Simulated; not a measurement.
# F4Se4Y4, a composed functional: a self-consistent calculation at fixed positions

Program: an electronic-structure code (development build), plane waves with its own PAW datasets. The cell is a crystal's, with a point defect. It was generated, and needn't be a real material. It carries a charge of -1 e.

## Input

Lengths are in Å, energies in eV and positions fractional. Keys for the starting density, mixing and convergence are left out.

```yaml
crystal:
  lattice:
    - [10.166125, 0.024745, 0.042694]
    - [0.015763, 6.453869, -0.025885]
    - [0.017574, -0.016726, 4.132254]
  atoms:
    - { symbol: F, position: [0.413829, 0.25018, 0.264635] }
    - { symbol: Se, position: [0.579823, 0.764072, 0.73924] }
    - { symbol: Se, position: [0.925667, 0.274008, 0.252656] }
    - { symbol: Se, position: [0.097599, 0.732284, 0.74912] }
    - { symbol: "Y", position: [0.161344, 0.059796, 0.249831] }
    - { symbol: "Y", position: [0.837844, 0.987165, 0.756823] }
    - { symbol: "Y", position: [0.658433, 0.489885, 0.262728] }
    - { symbol: "Y", position: [0.332833, 0.545716, 0.734008] }
    - { symbol: Se, position: [0.460207, 0.109189, 0.793353] }
    - { symbol: F, position: [0.515768, 0.92879, 0.247042] }
    - { symbol: F, position: [0.983873, 0.403943, 0.78607] }
    - { symbol: F, position: [0.016246, 0.58664, 0.24626] }
kpoints:
  mp_grid: { grid: [2, 3, 4], shift: [0.0, 0.0, 0.0] }
magnetization:
  spin_polarized: false
scf:
  occupations: { method: fermi_dirac }
  lower_state_search: "off"
hamiltonian:
  pseudopotentials: { kind: paw }
  xc: { exchange: b88, correlation: lda }
total_charge: -1
basis:
  ecutwfc: 420
```

## Result

- Free energy: -40967.7712 eV per cell, -3413.9809 eV per atom (its zero depends on the PAW datasets)
- Energy extrapolated to zero smearing: -40967.6220 eV per cell
- Valence electrons: 137
- k-points at the start of the run: 14
- Spin: not polarised

Electrons near each atom are the smooth valence density's integral over a sphere (radii in Å: F 0.96, Se 1.40, Y 1.40). The spheres may overlap, only waves up to 11 Å⁻¹ are summed, and the values aren't ionic charges.

| Atom | Electrons |
|---|---|
| F 1 | 6.69 |
| Se 2 | 15.25 |
| Se 3 | 15.13 |
| Se 4 | 15.07 |
| Y 5 | 8.83 |
| Y 6 | 8.82 |
| Y 7 | 8.84 |
| Y 8 | 8.89 |
| Se 9 | 14.95 |
| F 10 | 6.71 |
| F 11 | 6.72 |
| F 12 | 6.71 |

Long-wave Fourier components of the smooth valence density, as the integral over the cell of the density times exp(-iG·r), in electrons:

| h k l | d, Å | Re | Im |
|---|---|---|---|
| 1 0 0 | 10.166 | -0.92 | -1.48 |
| 0 1 0 | 6.454 | 3.23 | 0.82 |
| 1 1 0 | 5.461 | -12.7 | -5.48 |
| 1 -1 0 | 5.436 | -16.6 | 3.33 |
| 2 0 0 | 5.083 | 40.2 | -3.01 |
| 0 0 1 | 4.132 | 2.40 | 12.9 |
| 2 1 0 | 4.003 | 42.5 | -0.51 |
| 2 -1 0 | 3.984 | -36.3 | 7.49 |
| 1 0 1 | 3.839 | 6.06 | -12.8 |
| 1 0 -1 | 3.817 | -6.26 | 11.7 |
| 0 1 -1 | 3.493 | 32.6 | -8.80 |
| 0 1 1 | 3.467 | -27.2 | 2.95 |
| 3 0 0 | 3.389 | -4.56 | 0.92 |
| 1 -1 1 | 3.308 | -12.8 | -5.49 |

This state isn't known to be the ground state.
